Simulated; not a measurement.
# TaAl3, r2SCANh: a self-consistent calculation at fixed positions

Program: an electronic-structure code (development build), plane waves with its own PAW datasets. The cell is strained, with displaced atoms. It was generated, and needn't be a real material.

## Input

Lengths are in Å, energies in eV and positions fractional. Keys for the starting density, mixing and convergence are left out.

```yaml
crystal:
  lattice:
    - [0.000167, 3.945791, -0.009032]
    - [3.905904, 0.000167, -0.001479]
    - [1.95468, 1.98302, -4.366897]
  atoms:
    - { symbol: Ta, position: [0.603805, 0.518271, 0.903144] }
    - { symbol: Al, position: [0.091013, 0.045209, 0.971762] }
    - { symbol: Al, position: [0.835545, 0.270117, 0.508599] }
    - { symbol: Al, position: [0.275635, 0.814021, 0.498069] }
kpoints:
  mp_grid: { grid: [3, 3, 3], shift: [0, 0, 0] }
magnetization:
  spin_polarized: false
scf:
  occupations: { method: fermi_dirac, width: 0.055 }
hamiltonian:
  pseudopotentials: { kind: paw }
  xc: r2scanh
basis:
  ecutwfc: 500
```

## Result

The hybrid ran on the mesh above. Its free energy and density were then corrected to a 5×5×4 mesh, by adding the change that an r2SCAN run showed between the two meshes.

- Free energy: -11563.5261 eV per cell, -2890.8815 eV per atom (its zero depends on the PAW datasets)
- Valence electrons: 22
- k-points at the start of the run: 14
- Spin: not polarised

Electrons near each atom are the smooth valence density's integral over a sphere (radii in Å: Ta 1.40, Al 1.40). The spheres may overlap, only waves up to 11 Å⁻¹ are summed, and the values aren't ionic charges.

| Atom | Electrons |
|---|---|
| Ta 1 | 11.37 |
| Al 2 | 2.27 |
| Al 3 | 2.39 |
| Al 4 | 2.33 |

Long-wave Fourier components of the smooth valence density, as its integral over the cell times exp(-iG·r), in electrons:

| h k l | d, Å | Re | Im |
|---|---|---|---|
| 0 0 1 | 4.362 | 6.09 | 5.68 |
| 1 0 1 | 3.601 | -7.58 | 0.11 |
| 1 0 0 | 3.589 | -5.21 | 4.24 |
| 0 1 1 | 3.566 | -6.24 | -3.91 |
| 0 1 0 | 3.564 | -6.76 | 0.53 |
| 1 1 1 | 2.776 | 5.59 | -0.71 |
| 1 -1 0 | 2.776 | 4.83 | -3.15 |
| 1 0 2 | 2.346 | -3.68 | -2.47 |
| 1 1 2 | 2.346 | 4.11 | 1.94 |
| 1 -1 1 | 2.345 | 4.61 | 0.33 |
| 1 -1 -1 | 2.339 | 1.84 | -4.08 |
| 1 1 0 | 2.338 | 3.26 | -3.17 |
| 1 0 -1 | 2.336 | -1.33 | 4.18 |
| 0 1 2 | 2.333 | -1.91 | -3.94 |

This state isn't known to be the ground state.
